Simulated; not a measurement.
# Re2O12Mg2Sr4, PBE: a self-consistent calculation at fixed positions

Program: an electronic-structure code (development build), plane waves with its own PAW datasets. The cell is a slab in vacuum. It was generated, and needn't be a real material.

## Input

Lengths are in Å, energies in eV and positions fractional. Keys for the starting density, mixing and convergence are left out.

```yaml
crystal:
  lattice:
    - [5.491753, 0.0, 0.0]
    - [2.62035, 4.833338, 0.0]
    - [0.0, 0.0, 21.00014]
  atoms:
    - { symbol: Re, position: [0.744451, 0.771025, 0.178229] }
    - { symbol: Re, position: [0.381421, 0.462616, 0.39538] }
    - { symbol: O, position: [0.184685, 0.203152, 0.024225] }
    - { symbol: O, position: [0.88635, 0.928073, 0.242035] }
    - { symbol: O, position: [0.674684, 0.251627, 0.024242] }
    - { symbol: O, position: [0.387011, 0.892024, 0.239125] }
    - { symbol: O, position: [0.541473, 0.588061, 0.135369] }
    - { symbol: O, position: [0.206675, 0.283981, 0.338781] }
    - { symbol: O, position: [0.034938, 0.558516, 0.134661] }
    - { symbol: O, position: [0.752314, 0.275409, 0.33922] }
    - { symbol: Mg, position: [0.421973, 0.387696, 0.070706] }
    - { symbol: Mg, position: [0.069536, 0.106919, 0.291592] }
    - { symbol: O, position: [0.20317, 0.730823, 0.022136] }
    - { symbol: O, position: [0.888086, 0.425379, 0.231816] }
    - { symbol: O, position: [0.551402, 0.053951, 0.126217] }
    - { symbol: O, position: [0.256759, 0.758755, 0.336854] }
    - { symbol: Sr, position: [0.057877, 0.076202, 0.124347] }
    - { symbol: Sr, position: [0.745815, 0.783495, 0.335783] }
    - { symbol: Sr, position: [0.717123, 0.666894, 0.026457] }
    - { symbol: Sr, position: [0.388421, 0.418162, 0.236897] }
kpoints:
  mp_grid: { grid: [4, 4, 1], shift: [0.5, 0.0, 0.0] }
magnetization:
  spin_polarized: false
scf:
  occupations: { method: fermi_dirac }
  lower_state_search: "off"
hamiltonian:
  pseudopotentials: { kind: paw }
  xc: pbe
basis:
  ecutwfc: 420
```

## Result

- Free energy: -46570.1525 eV per cell, -2328.5076 eV per atom (its zero depends on the PAW datasets)
- Energy extrapolated to zero smearing: -46569.8831 eV per cell
- Valence electrons: 162
- k-points at the start of the run: 8
- Spin: not polarised

Electrons near each atom are the smooth valence density's integral over a sphere (radii in Å: Re 1.40, O 0.95, Mg 1.40, Sr 1.40). The spheres may overlap, only waves up to 11 Å⁻¹ are summed, and the values aren't ionic charges.

| Atom | Electrons |
|---|---|
| Re 1 | 14.94 |
| Re 2 | 13.61 |
| O 3 | 5.41 |
| O 4 | 5.73 |
| O 5 | 5.65 |
| O 6 | 5.68 |
| O 7 | 5.71 |
| O 8 | 5.67 |
| O 9 | 5.84 |
| O 10 | 5.61 |
| Mg 11 | 11.15 |
| Mg 12 | 11.03 |
| O 13 | 5.43 |
| O 14 | 5.72 |
| O 15 | 5.81 |
| O 16 | 5.70 |
| Sr 17 | 8.11 |
| Sr 18 | 8.09 |
| Sr 19 | 8.06 |
| Sr 20 | 8.09 |

Long-wave Fourier components of the smooth valence density, as its integral over the cell times exp(-iG·r), in electrons:

| h k l | d, Å | Re | Im |
|---|---|---|---|
| 0 0 1 | 21.000 | 35.4 | -112 |
| 0 0 2 | 10.500 | -22.0 | -15.2 |
| 0 0 3 | 7.000 | 24.3 | -16.3 |
| 0 0 4 | 5.250 | -5.54 | -21.8 |
| 0 1 0 | 4.833 | -12.6 | -0.50 |
| 1 0 0 | 4.828 | -7.34 | -2.54 |
| 1 1 0 | 4.721 | 2.60 | 4.89 |
| 0 1 1 | 4.710 | 3.13 | 6.40 |
| 0 1 -1 | 4.710 | -1.71 | -0.70 |
| 1 0 1 | 4.705 | -1.25 | 9.07 |
| 1 0 -1 | 4.705 | -2.86 | 7.71 |
| 1 1 1 | 4.606 | -6.19 | -1.80 |
| 1 1 -1 | 4.606 | -7.33 | -4.41 |
| 0 1 2 | 4.391 | -4.50 | -10.7 |

This state isn't known to be the ground state.
